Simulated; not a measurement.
# S4Pr2, a composed functional: a self-consistent calculation at fixed positions

Program: an electronic-structure code (development build), plane waves with its own PAW datasets. The cell is a slab in vacuum. It was generated, and needn't be a real material.

## Input

Lengths are in Å, energies in eV and positions fractional. Keys for the starting density, mixing and convergence are left out.

```yaml
crystal:
  lattice:
    - [5.696941, 0.0, 0.0]
    - [2.733953, -5.039932, 0.0]
    - [0.0, 0.0, 19.72470695]
  atoms:
    - { symbol: S, position: [0.845384, 0.882594, 0.567228] }
    - { symbol: S, position: [0.416701, 0.880595, 0.56906838] }
    - { symbol: S, position: [0.835585, 0.435654, 0.55526008] }
    - { symbol: S, position: [0.75587, 0.740171, 0.46539756] }
    - { symbol: Pr, position: [0.024275, 0.082675, 0.43093163] }
    - { symbol: Pr, position: [0.443842, 0.366613, 0.47712534] }
kpoints:
  mp_grid: { grid: [4, 4, 1], shift: [0.5, 0.5, 0.0] }
magnetization:
  spin_polarized: false
scf:
  occupations: { method: fermi_dirac }
  lower_state_search: "off"
hamiltonian:
  pseudopotentials: { kind: paw }
  xc: { exchange: { b88: 0.43, slater: 0.57 }, correlation: vwn5 }
efield:
  axis: 3
  dipole_correction: true
basis:
  ecutwfc: 420
```

## Result

- Free energy: -17309.4370 eV per cell, -2884.9062 eV per atom (its zero depends on the PAW datasets)
- Energy extrapolated to zero smearing: -17308.9339 eV per cell
- Valence electrons: 50
- k-points at the start of the run: 8
- Spin: not polarised

Electrons near each atom are the smooth valence density's integral over a sphere (radii in Å: S 1.32, Pr 1.40). The spheres may overlap, only waves up to 11 Å⁻¹ are summed, and the values aren't ionic charges.

| Atom | Electrons |
|---|---|
| S 1 | 5.16 |
| S 2 | 5.11 |
| S 3 | 5.20 |
| S 4 | 5.29 |
| Pr 5 | 10.47 |
| Pr 6 | 10.45 |

Long-wave Fourier components of the smooth valence density, as its integral over the cell times exp(-iG·r), in electrons:

| h k l | d, Å | Re | Im |
|---|---|---|---|
| 0 0 1 | 19.725 | -46.0 | -1.43 |
| 0 0 2 | 9.862 | 35.5 | 2.67 |
| 0 0 3 | 6.575 | -21.8 | -3.69 |
| 0 1 0 | 5.040 | 4.07 | -2.71 |
| 1 0 0 | 5.008 | 1.47 | 5.29 |
| 0 0 4 | 4.931 | 8.63 | 4.54 |
| 1 1 0 | 4.911 | 3.61 | -1.63 |
| 0 1 1 | 4.883 | -6.71 | 1.76 |
| 0 1 -1 | 4.883 | 0.67 | 3.73 |
| 1 0 1 | 4.854 | -2.52 | -7.16 |
| 1 0 -1 | 4.854 | 0.99 | -2.62 |
| 1 1 1 | 4.766 | -2.84 | -2.41 |
| 1 1 -1 | 4.766 | -3.59 | 4.23 |
| 0 1 2 | 4.488 | 6.63 | -1.13 |

This state isn't known to be the ground state.
